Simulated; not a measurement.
# Ru6Pb2, r2SCAN: a self-consistent calculation at fixed positions

Program: an electronic-structure code (development build), plane waves with its own PAW datasets. The cell is disordered. It was generated, and needn't be a real material.

## Input

Lengths are in Å, energies in eV and positions fractional. Keys for the starting density, mixing and convergence are left out.

```yaml
crystal:
  lattice:
    - [5.416323, 0.229179, 0.576266]
    - [-0.256156, 7.104251, -0.327878]
    - [-0.656655, -0.518716, 4.037745]
  atoms:
    - { symbol: Ru, position: [0.100401, 0.828414, 0.584478] }
    - { symbol: Ru, position: [0.419388, 0.200642, 0.881314] }
    - { symbol: Ru, position: [0.829716, 0.395443, 0.169367] }
    - { symbol: Ru, position: [0.485723, 0.942652, 0.283541] }
    - { symbol: Ru, position: [0.123557, 0.474888, 0.714449] }
    - { symbol: Ru, position: [0.859186, 0.151402, 0.603947] }
    - { symbol: Pb, position: [0.700503, 0.677738, 0.815763] }
    - { symbol: Pb, position: [0.40474, 0.569305, 0.262399] }
kpoints:
  mp_grid: { grid: [4, 3, 5], shift: [0.0, 0.5, 0.5] }
magnetization:
  spin_polarized: false
scf:
  occupations: { method: fermi_dirac }
  lower_state_search: "off"
hamiltonian:
  pseudopotentials: { kind: paw }
  xc: r2scan
basis:
  ecutwfc: 500
```

## Result

- Free energy: -59175.7641 eV per cell, -7396.9705 eV per atom (its zero depends on the PAW datasets)
- Energy extrapolated to zero smearing: -59175.5732 eV per cell
- Valence electrons: 124
- k-points at the start of the run: 31
- Spin: not polarised

Electrons near each atom are the smooth valence density's integral over a sphere (radii in Å: Ru 1.40, Pb 1.40). The spheres may overlap, only waves up to 11 Å⁻¹ are summed, and the values aren't ionic charges.

| Atom | Electrons |
|---|---|
| Ru 1 | 14.96 |
| Ru 2 | 14.87 |
| Ru 3 | 15.15 |
| Ru 4 | 14.98 |
| Ru 5 | 15.31 |
| Ru 6 | 14.92 |
| Pb 7 | 12.31 |
| Pb 8 | 12.54 |

Long-wave Fourier components of the smooth valence density, as its integral over the cell times exp(-iG·r), in electrons:

| h k l | d, Å | Re | Im |
|---|---|---|---|
| 0 1 0 | 7.019 | -8.96 | -2.69 |
| 1 0 0 | 5.442 | -2.34 | 1.43 |
| 1 -1 0 | 4.319 | -18.1 | 2.98 |
| 1 1 0 | 4.282 | -2.13 | -2.69 |
| 0 0 1 | 4.060 | -7.20 | 10.1 |
| 0 1 -1 | 3.796 | -16.4 | -10.3 |
| 0 2 0 | 3.509 | 3.17 | 0.25 |
| 1 0 -1 | 3.353 | -21.1 | -14.8 |
| 0 1 1 | 3.287 | -7.76 | -9.23 |
| 1 1 -1 | 3.192 | -0.56 | 2.14 |
| 1 0 1 | 3.163 | -12.1 | 23.8 |
| 1 -1 1 | 3.040 | 10.8 | 2.07 |
| 1 -2 0 | 2.961 | -7.27 | -19.7 |
| 1 2 0 | 2.938 | 4.37 | 4.79 |

This state isn't known to be the ground state.
